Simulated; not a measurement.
# Fe4Cr4P4, PBEsol: a self-consistent calculation at fixed positions

Program: an electronic-structure code (development build), plane waves with its own PAW datasets. The cell is disordered. It was generated, and needn't be a real material.

## Input

Lengths are in Å, energies in eV and positions fractional. Keys for the starting density, mixing and convergence are left out.

```yaml
crystal:
  lattice:
    - [4.890002, -0.2697, 0.80431]
    - [0.230862, 5.651846, 0.152289]
    - [-0.324902, 0.316963, 5.690126]
  atoms:
    - { symbol: Fe, position: [0.838547, 0.208762, 0.963449] }
    - { symbol: Fe, position: [0.059414, 0.638594, 0.115933] }
    - { symbol: Fe, position: [0.911326, 0.590315, 0.730288] }
    - { symbol: Fe, position: [0.750069, 0.910478, 0.298483] }
    - { symbol: Cr, position: [0.302342, 0.257617, 0.09141] }
    - { symbol: Cr, position: [0.611444, 0.931236, 0.72954] }
    - { symbol: Cr, position: [0.957737, 0.223742, 0.528668] }
    - { symbol: Cr, position: [0.334177, 0.60463, 0.460166] }
    - { symbol: P, position: [0.331617, 0.015574, 0.437304] }
    - { symbol: P, position: [0.518659, 0.674065, 0.061178] }
    - { symbol: P, position: [0.688809, 0.409092, 0.275308] }
    - { symbol: P, position: [0.146276, 0.94382, 0.822413] }
kpoints:
  mp_grid: { grid: [4, 3, 3], shift: [0.0, 0.0, 0.5] }
magnetization:
  spin_polarized: false
scf:
  occupations: { method: fermi_dirac }
  lower_state_search: "off"
hamiltonian:
  pseudopotentials: { kind: paw }
  xc: pbesol
basis:
  ecutwfc: 420
```

## Result

- Free energy: -34148.6506 eV per cell, -2845.7209 eV per atom (its zero depends on the PAW datasets)
- Energy extrapolated to zero smearing: -34148.3372 eV per cell
- Valence electrons: 140
- k-points at the start of the run: 19
- Spin: not polarised

Electrons near each atom are the smooth valence density's integral over a sphere (radii in Å: Fe 1.40, Cr 1.40, P 1.39). The spheres may overlap, only waves up to 11 Å⁻¹ are summed, and the values aren't ionic charges.

| Atom | Electrons |
|---|---|
| Fe 1 | 16.18 |
| Fe 2 | 16.22 |
| Fe 3 | 15.83 |
| Fe 4 | 16.00 |
| Cr 5 | 13.49 |
| Cr 6 | 13.93 |
| Cr 7 | 13.87 |
| Cr 8 | 13.66 |
| P 9 | 5.25 |
| P 10 | 5.23 |
| P 11 | 5.34 |
| P 12 | 5.09 |

Long-wave Fourier components of the smooth valence density, as its integral over the cell times exp(-iG·r), in electrons:

| h k l | d, Å | Re | Im |
|---|---|---|---|
| 0 0 1 | 5.659 | 4.40 | -4.22 |
| 0 1 0 | 5.640 | -0.29 | 2.94 |
| 1 0 0 | 4.936 | 20.5 | 15.3 |
| 0 1 1 | 4.168 | -1.66 | -8.51 |
| 1 0 1 | 3.927 | -4.83 | 5.70 |
| 0 1 -1 | 3.841 | -3.10 | -11.6 |
| 1 -1 0 | 3.748 | -14.9 | 25.3 |
| 1 1 0 | 3.682 | -13.6 | 13.0 |
| 1 0 -1 | 3.543 | 18.5 | -4.57 |
| 1 1 1 | 3.288 | 12.8 | 2.93 |
| 1 -1 1 | 3.161 | 0.20 | -31.3 |
| 1 -1 -1 | 3.090 | -8.87 | -2.77 |
| 1 1 -1 | 2.917 | -22.6 | 15.1 |
| 0 0 2 | 2.830 | 2.43 | -10.0 |

This state isn't known to be the ground state.
